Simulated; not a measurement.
# Tm2As2, a composed functional: a self-consistent calculation at fixed positions

Program: an electronic-structure code (development build), plane waves with its own PAW datasets. The cell is strained, with displaced atoms. It was generated, and needn't be a real material.

## Input

Lengths are in Å, energies in eV and positions fractional. Keys for the starting density, mixing and convergence are left out.

```yaml
crystal:
  lattice:
    - [-2.735871, 5.66472, 2.938127]
    - [2.902073, 0.110191, 2.883946]
    - [2.999722, 2.958014, 0.012542]
  atoms:
    - { symbol: Tm, position: [0.999371, 0.986101, 0.005105] }
    - { symbol: Tm, position: [0.508718, 0.534903, 0.956449] }
    - { symbol: As, position: [0.229098, 0.759659, 0.482221] }
    - { symbol: As, position: [0.760294, 0.215108, 0.509265] }
kpoints:
  mp_grid: { grid: [3, 5, 5], shift: [0.5, 0.5, 0.5] }
magnetization:
  spin_polarized: false
scf:
  occupations: { method: fermi_dirac }
  lower_state_search: "off"
hamiltonian:
  pseudopotentials: { kind: paw }
  xc: { exchange: { pbe: 0.11, rpw86: 0.89 }, correlation: lda }
basis:
  ecutwfc: 420
```

## Result

- Free energy: -35953.5724 eV per cell, -8988.3931 eV per atom (its zero depends on the PAW datasets)
- Energy extrapolated to zero smearing: -35953.2136 eV per cell
- Valence electrons: 76
- k-points at the start of the run: 38
- Spin: not polarised

Electrons near each atom are the smooth valence density's integral over a sphere (radii in Å: Tm 1.40, As 1.40). The spheres may overlap, only waves up to 11 Å⁻¹ are summed, and the values aren't ionic charges.

| Atom | Electrons |
|---|---|
| Tm 1 | 20.95 |
| Tm 2 | 20.86 |
| As 3 | 14.27 |
| As 4 | 14.32 |

Long-wave Fourier components of the smooth valence density, as its integral over the cell times exp(-iG·r), in electrons:

| h k l | d, Å | Re | Im |
|---|---|---|---|
| 1 0 0 | 6.572 | 2.74 | 1.31 |
| 0 1 1 | 3.558 | -1.22 | -0.10 |
| 1 0 1 | 3.509 | -3.68 | -4.47 |
| 0 1 0 | 3.447 | 3.46 | 5.43 |
| 1 1 1 | 3.415 | 11.9 | -2.08 |
| 0 0 1 | 3.395 | 11.1 | 3.43 |
| 2 0 0 | 3.286 | 11.9 | -3.10 |
| 1 -1 0 | 3.245 | 11.9 | 2.29 |
| 1 -1 -1 | 2.905 | 50.5 | -3.91 |
| 1 1 0 | 2.891 | 49.9 | -0.52 |
| 2 0 1 | 2.863 | 49.3 | 3.90 |
| 1 0 -1 | 2.686 | 0.54 | 5.29 |
| 2 1 1 | 2.684 | -2.60 | 1.28 |
| 2 -1 0 | 2.564 | -5.95 | -2.64 |

This state isn't known to be the ground state.
